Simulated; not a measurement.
# BiO, PBE: a self-consistent calculation at fixed positions

Program: an electronic-structure code (development build), plane waves with its own PAW datasets. The system is an isolated atom, molecule or cluster in a periodic box.

## Input

Lengths are in Å, energies in eV and positions fractional. Keys for the starting density, mixing and convergence are left out.

```yaml
crystal:
  lattice:
    - [9.719898, 0.0, 0.0]
    - [0.0, 10.826769, 0.0]
    - [0.0, 0.0, 6.593448]
  atoms:
    - { symbol: Bi, position: [0.971806, 0.608849, 0.927454] }
    - { symbol: O, position: [0.92074, 0.367788, 0.11055] }
kpoints:
  mp_grid: { grid: [1, 1, 1], shift: [0.0, 0.0, 0.0] }
magnetization:
  spin_polarized: false
scf:
  occupations: { method: fermi_dirac }
  lower_state_search: "off"
hamiltonian:
  pseudopotentials: { kind: paw }
  xc: pbe
basis:
  ecutwfc: 420
```

## Result

- Free energy: -12956.5212 eV per cell, -6478.2606 eV per atom (its zero depends on the PAW datasets)
- Energy extrapolated to zero smearing: -12956.3992 eV per cell
- Valence electrons: 21
- k-points at the start of the run: 1
- Spin: not polarised

Electrons near each atom are the smooth valence density's integral over a sphere (radii in Å: Bi 1.40, O 0.95). The spheres may overlap, only waves up to 11 Å⁻¹ are summed, and the values aren't ionic charges.

| Atom | Electrons |
|---|---|
| Bi 1 | 12.53 |
| O 2 | 5.16 |

Long-wave Fourier components of the smooth valence density, as its integral over the cell times exp(-iG·r), in electrons:

| h k l | d, Å | Re | Im |
|---|---|---|---|
| 0 1 0 | 10.827 | -14.9 | 4.11 |
| 1 0 0 | 9.720 | 18.8 | 5.33 |
| 1 1 0 | 7.233 | -12.7 | 0.44 |
| 1 -1 0 | 7.233 | -14.0 | -7.81 |
| 0 0 1 | 6.593 | 15.8 | 1.76 |
| 0 1 1 | 5.631 | -17.3 | 1.95 |
| 0 1 -1 | 5.631 | -5.32 | 5.15 |
| 1 0 1 | 5.457 | 15.0 | 5.86 |
| 1 0 -1 | 5.457 | 13.4 | 2.02 |
| 0 2 0 | 5.413 | 1.90 | -5.89 |
| 1 1 1 | 4.873 | -15.6 | -2.64 |
| 1 1 -1 | 4.873 | -4.07 | 4.26 |
| 1 -1 1 | 4.873 | -5.70 | -6.19 |
| 1 -1 -1 | 4.873 | -15.4 | -6.37 |

This state isn't known to be the ground state.
